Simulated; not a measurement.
# Ba2CoO6Br, PBEsol: a self-consistent calculation at fixed positions

Program: an electronic-structure code (development build), plane waves with its own PAW datasets. The cell is a known structure type with other elements put in, then strained and with its atoms displaced. It was generated, and needn't be a real material.

## Input

Lengths are in Å, energies in eV and positions fractional. Keys for the starting density, mixing and convergence are left out.

```yaml
crystal:
  lattice:
    - [-0.006067, 4.103122, 4.101151]
    - [4.039297, 0.02119, 4.073893]
    - [4.043693, 4.08026, 0.016794]
  atoms:
    - { symbol: Ba, position: [0.231351, 0.266699, 0.255868] }
    - { symbol: Ba, position: [0.745336, 0.760989, 0.688501] }
    - { symbol: Co, position: [0.989762, 0.037788, 0.955649] }
    - { symbol: O, position: [0.779639, 0.276056, 0.227741] }
    - { symbol: O, position: [0.247982, 0.748299, 0.25462] }
    - { symbol: O, position: [0.289651, 0.717611, 0.728532] }
    - { symbol: O, position: [0.69163, 0.275966, 0.776978] }
    - { symbol: O, position: [0.244285, 0.257165, 0.745237] }
    - { symbol: O, position: [0.776972, 0.760636, 0.215901] }
    - { symbol: Br, position: [0.507113, 0.499955, 0.515575] }
kpoints:
  mp_grid: { grid: [4, 4, 4], shift: [0.5, 0.0, 0.0] }
magnetization:
  spin_polarized: false
scf:
  occupations: { method: fermi_dirac }
  lower_state_search: "off"
hamiltonian:
  pseudopotentials: { kind: paw }
  xc: pbesol
total_charge: -1
basis:
  ecutwfc: 420
```

## Result

- Free energy: -22905.8910 eV per cell, -2290.5891 eV per atom (its zero depends on the PAW datasets)
- Energy extrapolated to zero smearing: -22905.7882 eV per cell
- Valence electrons: 81
- k-points at the start of the run: 32
- Spin: not polarised

Electrons near each atom are the smooth valence density's integral over a sphere (radii in Å: Ba 1.40, Co 1.39, O 0.95, Br 1.40). The spheres may overlap, only waves up to 11 Å⁻¹ are summed, and the values aren't ionic charges.

| Atom | Electrons |
|---|---|
| Ba 1 | 7.47 |
| Ba 2 | 7.47 |
| Co 3 | 16.88 |
| O 4 | 5.60 |
| O 5 | 5.56 |
| O 6 | 5.75 |
| O 7 | 5.72 |
| O 8 | 5.63 |
| O 9 | 5.60 |
| Br 10 | 7.20 |

Long-wave Fourier components of the smooth valence density, as its integral over the cell times exp(-iG·r), in electrons:

| h k l | d, Å | Re | Im |
|---|---|---|---|
| 1 0 0 | 4.719 | 9.68 | 0.84 |
| 1 1 1 | 4.710 | 10.9 | 2.45 |
| 0 0 1 | 4.684 | 8.94 | 3.85 |
| 0 1 0 | 4.677 | 6.81 | -3.36 |
| 1 0 1 | 4.081 | 17.3 | 0.42 |
| 1 1 0 | 4.079 | 17.1 | -2.07 |
| 0 1 1 | 4.045 | 17.9 | -3.36 |
| 2 1 1 | 2.901 | 11.8 | -0.41 |
| 1 0 -1 | 2.876 | 11.8 | 3.94 |
| 1 -1 0 | 2.873 | 12.5 | 4.24 |
| 1 1 2 | 2.872 | 10.4 | 7.16 |
| 0 1 -1 | 2.869 | 10.1 | -7.10 |
| 1 2 1 | 2.868 | 12.2 | -1.17 |
| 2 1 0 | 2.467 | 6.53 | -1.71 |

This state isn't known to be the ground state.
